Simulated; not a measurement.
# AgCd2Ce, PBE: a self-consistent calculation at fixed positions

Program: an electronic-structure code (development build), plane waves with its own PAW datasets. The cell is strained, with displaced atoms. It was generated, and needn't be a real material.

## Input

Lengths are in Å, energies in eV and positions fractional. Keys for the starting density, mixing and convergence are left out.

```yaml
crystal:
  lattice:
    - [0.052057, 3.406195, 3.317752]
    - [3.293329, 0.041253, 3.328556]
    - [3.231895, 3.355566, 0.102687]
  atoms:
    - { symbol: Ag, position: [0.011301, 0.005503, 0.998726] }
    - { symbol: Cd, position: [0.24535, 0.2614, 0.265074] }
    - { symbol: Cd, position: [0.725058, 0.757164, 0.756278] }
    - { symbol: Ce, position: [0.519714, 0.499775, 0.486695] }
kpoints:
  mp_grid: { grid: [5, 5, 5], shift: [0.0, 0.5, 0.5] }
magnetization:
  spin_polarized: false
scf:
  occupations: { method: fermi_dirac }
  lower_state_search: "off"
hamiltonian:
  pseudopotentials: { kind: paw }
  xc: pbe
basis:
  ecutwfc: 420
```

## Result

- Free energy: -30673.6824 eV per cell, -7668.4206 eV per atom (its zero depends on the PAW datasets)
- Energy extrapolated to zero smearing: -30673.5967 eV per cell
- Valence electrons: 71
- k-points at the start of the run: 63
- Spin: not polarised

Electrons near each atom are the smooth valence density's integral over a sphere (radii in Å: Ag 1.40, Cd 1.40, Ce 1.40). The spheres may overlap, only waves up to 11 Å⁻¹ are summed, and the values aren't ionic charges.

| Atom | Electrons |
|---|---|
| Ag 1 | 18.31 |
| Cd 2 | 19.16 |
| Cd 3 | 19.17 |
| Ce 4 | 9.69 |

Long-wave Fourier components of the smooth valence density, as its integral over the cell times exp(-iG·r), in electrons:

| h k l | d, Å | Re | Im |
|---|---|---|---|
| 1 1 1 | 3.873 | 11.3 | -1.28 |
| 0 1 0 | 3.810 | 7.74 | -0.49 |
| 1 0 0 | 3.789 | 6.23 | -0.42 |
| 0 0 1 | 3.714 | 7.36 | -0.36 |
| 1 0 1 | 3.359 | -9.70 | -1.82 |
| 1 1 0 | 3.269 | -9.81 | -3.04 |
| 0 1 1 | 3.235 | -9.58 | 3.63 |
| 2 1 1 | 2.376 | 34.6 | -0.83 |
| 1 2 1 | 2.341 | 34.2 | -3.40 |
| 1 -1 0 | 2.334 | 34.1 | 2.60 |
| 1 1 2 | 2.326 | 33.9 | -2.93 |
| 0 1 -1 | 2.311 | 34.0 | -0.44 |
| 1 0 -1 | 2.260 | 32.8 | 2.12 |
| 2 1 2 | 2.034 | 3.13 | -1.21 |

This state isn't known to be the ground state.
